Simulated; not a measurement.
# F6TlCs3, PBEsol with spin-orbit coupling: a self-consistent calculation at fixed positions

Program: an electronic-structure code (development build), plane waves with its own PAW datasets. The cell is strained, with displaced atoms. It was generated, and needn't be a real material.

## Input

Lengths are in Å, energies in eV and positions fractional. Keys for the starting density, mixing and convergence are left out.

```yaml
crystal:
  lattice:
    - [-0.022794, 6.736954, -0.10011]
    - [6.765606, -0.022794, -0.045102]
    - [3.403422, 3.428145, -4.838571]
  atoms:
    - { symbol: F, position: [0.999914, 0.286583, 0.004158] }
    - { symbol: F, position: [0.28817, 0.000539, 0.001627] }
    - { symbol: F, position: [0.999102, 0.718182, 0.992707] }
    - { symbol: F, position: [0.717255, 0.011313, 0.987893] }
    - { symbol: Tl, position: [0.998721, 0.995433, 0.998798] }
    - { symbol: F, position: [0.215241, 0.208255, 0.575086] }
    - { symbol: F, position: [0.792303, 0.794974, 0.418302] }
    - { symbol: Cs, position: [0.497628, 0.501402, 0.996007] }
    - { symbol: Cs, position: [0.750925, 0.251203, 0.497997] }
    - { symbol: Cs, position: [0.253781, 0.744781, 0.49801] }
kpoints:
  mp_grid: { grid: [4, 4, 4], shift: [0.0, 0.5, 0.5] }
magnetization:
  noncollinear: true
  spin_orbit: true
scf:
  occupations: { method: fermi_dirac }
hamiltonian:
  pseudopotentials: { kind: paw_fr }
  xc: pbesol
basis:
  ecutwfc: 420
```

## Result

- Free energy: -32907.6828 eV per cell, -3290.7683 eV per atom (its zero depends on the PAW datasets)
- Energy extrapolated to zero smearing: -32907.6828 eV per cell
- Valence electrons: 82
- k-points at the start of the run: 32
- Spin: spinor wavefunctions, with every site's spin moment under 0.01 μB

Electrons near each atom are the smooth valence density's integral over a sphere (radii in Å: F 0.96, Tl 1.40, Cs 1.40). The spheres may overlap, only waves up to 11 Å⁻¹ are summed, and the values aren't ionic charges.

| Atom | Electrons |
|---|---|
| F 1 | 6.74 |
| F 2 | 6.76 |
| F 3 | 6.78 |
| F 4 | 6.77 |
| Tl 5 | 12.37 |
| F 6 | 6.73 |
| F 7 | 6.73 |
| Cs 8 | 6.69 |
| Cs 9 | 6.71 |
| Cs 10 | 6.71 |

Long-wave Fourier components of the smooth valence density, as its integral over the cell times exp(-iG·r), in electrons:

| h k l | d, Å | Re | Im |
|---|---|---|---|
| 1 0 1 | 5.579 | 17.4 | 0.01 |
| 0 1 1 | 5.552 | 17.3 | 0.25 |
| 0 1 0 | 5.481 | 17.9 | -0.18 |
| 1 0 0 | 5.424 | 17.6 | 0.00 |
| 1 -1 0 | 4.790 | 10.9 | -0.04 |
| 0 0 1 | 4.764 | 18.5 | 0.39 |
| 1 1 1 | 4.756 | 10.7 | 0.36 |
| 1 1 2 | 3.418 | 1.99 | 0.63 |
| 1 -1 1 | 3.398 | 3.21 | -0.33 |
| 0 2 1 | 3.382 | 32.0 | 0.54 |
| 2 0 1 | 3.367 | 32.0 | 0.14 |
| 1 -1 -1 | 3.358 | 2.83 | -0.14 |
| 1 1 0 | 3.316 | 3.53 | 0.76 |
| 1 0 2 | 2.906 | 4.00 | -0.08 |

This state isn't known to be the ground state.
